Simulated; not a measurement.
# SeO3H2, r2SCAN: a self-consistent calculation at fixed positions

Program: an electronic-structure code (development build), plane waves with its own PAW datasets. The system is an isolated atom, molecule or cluster in a periodic box.

## Input

Lengths are in Å, energies in eV and positions fractional. Keys for the starting density, mixing and convergence are left out.

```yaml
crystal:
  lattice:
    - [12.007868, 0.0, 0.0]
    - [0.0, 12.007868, 0.0]
    - [0.0, 0.0, 12.007868]
  atoms:
    - { symbol: Se, position: [0.5, 0.5, 0.5] }
    - { symbol: O, position: [0.643038286, 0.5, 0.5] }
    - { symbol: O, position: [0.427614875, 0.625374714, 0.5] }
    - { symbol: H, position: [0.410542736, 0.654944527, 0.57328528] }
    - { symbol: O, position: [0.427614875, 0.374625286, 0.5] }
    - { symbol: H, position: [0.410542736, 0.345055473, 0.57328528] }
kpoints:
  mp_grid: { grid: [1, 1, 1], shift: [0.0, 0.0, 0.0] }
magnetization:
  spin_polarized: false
scf:
  occupations: { method: fermi_dirac }
  lower_state_search: "off"
hamiltonian:
  pseudopotentials: { kind: paw }
  xc: r2scan
basis:
  ecutwfc: 500
```

## Result

- Free energy: -7208.4190 eV per cell, -1201.4032 eV per atom (its zero depends on the PAW datasets)
- Energy extrapolated to zero smearing: -7208.3280 eV per cell
- Valence electrons: 36
- k-points at the start of the run: 1
- Spin: not polarised

Electrons near each atom are the smooth valence density's integral over a sphere (radii in Å: Se 1.40, O 0.95, H 0.66). The spheres may overlap, only waves up to 11 Å⁻¹ are summed, and the values aren't ionic charges.

| Atom | Electrons |
|---|---|
| Se 1 | 16.52 |
| O 2 | 5.56 |
| O 3 | 5.90 |
| H 4 | 1.03 |
| O 5 | 5.90 |
| H 6 | 1.03 |

Long-wave Fourier components of the smooth valence density, as its integral over the cell times exp(-iG·r), in electrons:

| h k l | d, Å | Re | Im |
|---|---|---|---|
| 0 0 1 | 12.008 | -34.9 | 0.56 |
| 0 1 0 | 12.008 | -30.8 | 0.00 |
| 1 0 0 | 12.008 | -31.2 | -1.34 |
| 0 1 1 | 8.491 | 29.9 | -0.31 |
| 0 1 -1 | 8.491 | 29.9 | 0.31 |
| 1 0 1 | 8.491 | 30.6 | 0.80 |
| 1 0 -1 | 8.491 | 30.1 | 1.70 |
| 1 1 0 | 8.491 | 26.7 | -0.56 |
| 1 -1 0 | 8.491 | 26.7 | -0.56 |
| 1 1 1 | 6.933 | -26.1 | 0.82 |
| 1 1 -1 | 6.933 | -25.8 | 0.34 |
| 1 -1 1 | 6.933 | -26.1 | 0.82 |
| 1 -1 -1 | 6.933 | -25.8 | 0.34 |
| 0 0 2 | 6.004 | 32.1 | -0.95 |

This state isn't known to be the ground state.
